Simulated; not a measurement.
# Au6Ge2Sr2, PBE: a self-consistent calculation at fixed positions

Program: an electronic-structure code (development build), plane waves with its own PAW datasets. The cell is strained, with displaced atoms. It was generated, and needn't be a real material.

## Input

Lengths are in Å, energies in eV and positions fractional. Keys for the starting density, mixing and convergence are left out.

```yaml
crystal:
  lattice:
    - [6.346944, 0.02823, 0.035342]
    - [0.02823, 6.657573, 0.120867]
    - [0.031079, 0.106287, 5.610603]
  atoms:
    - { symbol: Au, position: [0.991571, 0.500827, 0.519692] }
    - { symbol: Au, position: [0.009227, 0.977745, 0.520307] }
    - { symbol: Au, position: [0.522452, 0.97789, 0.483673] }
    - { symbol: Au, position: [0.491554, 0.498879, 0.484393] }
    - { symbol: Au, position: [0.233677, 0.222106, 0.820514] }
    - { symbol: Au, position: [0.712062, 0.738743, 0.154523] }
    - { symbol: Ge, position: [0.269751, 0.242942, 0.291069] }
    - { symbol: Ge, position: [0.777453, 0.747981, 0.717776] }
    - { symbol: Sr, position: [0.24637, 0.774075, 0.024087] }
    - { symbol: Sr, position: [0.753257, 0.2312, 0.0081] }
kpoints:
  mp_grid: { grid: [3, 3, 3], shift: [0.0, 0.5, 0.5] }
magnetization:
  spin_polarized: false
scf:
  occupations: { method: fermi_dirac }
  lower_state_search: "off"
hamiltonian:
  pseudopotentials: { kind: paw }
  xc: pbe
basis:
  ecutwfc: 420
```

## Result

- Free energy: -94578.6725 eV per cell, -9457.8673 eV per atom (its zero depends on the PAW datasets)
- Energy extrapolated to zero smearing: -94578.5786 eV per cell
- Valence electrons: 162
- k-points at the start of the run: 14
- Spin: not polarised

Electrons near each atom are the smooth valence density's integral over a sphere (radii in Å: Au 1.40, Ge 1.40, Sr 1.40). The spheres may overlap, only waves up to 11 Å⁻¹ are summed, and the values aren't ionic charges.

| Atom | Electrons |
|---|---|
| Au 1 | 17.83 |
| Au 2 | 17.89 |
| Au 3 | 17.88 |
| Au 4 | 17.81 |
| Au 5 | 17.84 |
| Au 6 | 17.92 |
| Ge 7 | 12.98 |
| Ge 8 | 13.29 |
| Sr 9 | 8.00 |
| Sr 10 | 7.97 |

Long-wave Fourier components of the smooth valence density, as its integral over the cell times exp(-iG·r), in electrons:

| h k l | d, Å | Re | Im |
|---|---|---|---|
| 0 1 0 | 6.654 | 4.05 | 4.91 |
| 1 0 0 | 6.346 | -1.19 | 0.90 |
| 0 0 1 | 5.607 | -39.5 | 0.73 |
| 1 1 0 | 4.612 | -39.1 | -4.84 |
| 1 -1 0 | 4.573 | 40.2 | -1.87 |
| 0 1 1 | 4.368 | 6.37 | 0.93 |
| 1 0 1 | 4.225 | 1.61 | 15.4 |
| 0 1 -1 | 4.212 | -1.25 | -3.79 |
| 1 0 -1 | 4.180 | -3.82 | -12.8 |
| 1 1 1 | 3.622 | 1.93 | -8.18 |
| 1 -1 -1 | 3.575 | -6.16 | -1.81 |
| 1 -1 1 | 3.514 | 1.30 | 2.98 |
| 1 1 -1 | 3.505 | 3.62 | -3.76 |
| 0 2 0 | 3.327 | -4.83 | 0.07 |

This state isn't known to be the ground state.
